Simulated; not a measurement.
# V2O6Y2, PBE +U: a self-consistent calculation at fixed positions

Program: an electronic-structure code (development build), plane waves with its own PAW datasets. The cell is a known structure type with other elements put in, at an estimated volume. It was generated, and needn't be a real material.

## Input

Lengths are in Å, energies in eV and positions fractional. Keys for the starting density, mixing and convergence are left out.

```yaml
crystal:
  lattice:
    - [3.99444156, 0.0, 0.0]
    - [0.0, 3.99444156, 0.0]
    - [0.0, 0.0, 7.98888312]
  symmetry: { detect: false, time_reversal: true }
  atoms:
    - { symbol: V, position: [0.0, 0.0, 0.0], spin: 2.0 }
    - { symbol: V, position: [0.0, 0.0, 0.5], spin: -2.0 }
    - { symbol: O, position: [0.5, 0.0, 0.0] }
    - { symbol: O, position: [0.5, 0.0, 0.5] }
    - { symbol: O, position: [0.0, 0.5, 0.0] }
    - { symbol: O, position: [0.0, 0.5, 0.5] }
    - { symbol: O, position: [0.0, 0.0, 0.25] }
    - { symbol: O, position: [0.0, 0.0, 0.75] }
    - { symbol: "Y", position: [0.5, 0.5, 0.25] }
    - { symbol: "Y", position: [0.5, 0.5, 0.75] }
kpoints:
  mp_grid: { grid: [5, 5, 3], shift: [0.5, 0.5, 0.5] }
magnetization:
  spin_polarized: true
scf:
  occupations: { method: fermi_dirac }
hamiltonian:
  pseudopotentials: { kind: paw }
  xc: pbe
  hubbard:
    projectors: all-electron-ortho-atomic
    sites: [{ species: V, l: d, u_eff: 6.98 }]
basis:
  ecutwfc: 420
```

## Result

- Free energy: -16929.3100 eV per cell, -1692.9310 eV per atom (its zero depends on the PAW datasets)
- Energy extrapolated to zero smearing: -16929.3100 eV per cell
- Valence electrons: 84
- k-points at the start of the run: 38
- Spin: collinear
- Total spin moment of the cell: about 0.0 μB

Electrons near each atom are the smooth valence density's integral over a sphere (radii in Å: V 1.40, O 0.95, Y 1.40). The spheres may overlap, only waves up to 11 Å⁻¹ are summed, and the values aren't ionic charges. The spin moments are the program's own, from other spheres that don't overlap.

| Atom | Electrons | Spin moment, μB |
|---|---|---|
| V 1 | 12.83 | 1.55 |
| V 2 | 12.83 | -1.55 |
| O 3 | 5.70 | -0.01 |
| O 4 | 5.70 | 0.01 |
| O 5 | 5.70 | -0.01 |
| O 6 | 5.70 | 0.01 |
| O 7 | 5.70 | 0.00 |
| O 8 | 5.70 | 0.00 |
| Y 9 | 8.49 | 0.00 |
| Y 10 | 8.49 | 0.00 |

Long-wave Fourier components of the smooth valence density, as the integral over the cell of the density times exp(-iG·r), in electrons:

| h k l | d, Å | Re | Im |
|---|---|---|---|
| 0 0 2 | 3.994 | 16.4 | 0.00 |
| 0 1 0 | 3.994 | 16.4 | 0.00 |
| 1 0 0 | 3.994 | 16.4 | 0.00 |
| 1 0 1 | 3.573 | -0.05 | 0.00 |
| 1 0 -1 | 3.573 | 0.05 | 0.00 |
| 0 1 2 | 2.825 | 16.7 | 0.00 |
| 0 1 -2 | 2.825 | 16.5 | 0.00 |
| 1 0 2 | 2.825 | 16.6 | 0.00 |
| 1 0 -2 | 2.825 | 16.6 | 0.00 |
| 1 1 0 | 2.825 | 16.6 | 0.00 |
| 1 -1 0 | 2.825 | 16.6 | 0.00 |
| 1 1 1 | 2.663 | -0.10 | 0.00 |
| 1 1 -1 | 2.663 | -0.06 | 0.00 |
| 1 -1 1 | 2.663 | 0.06 | 0.00 |

This state isn't known to be the ground state.
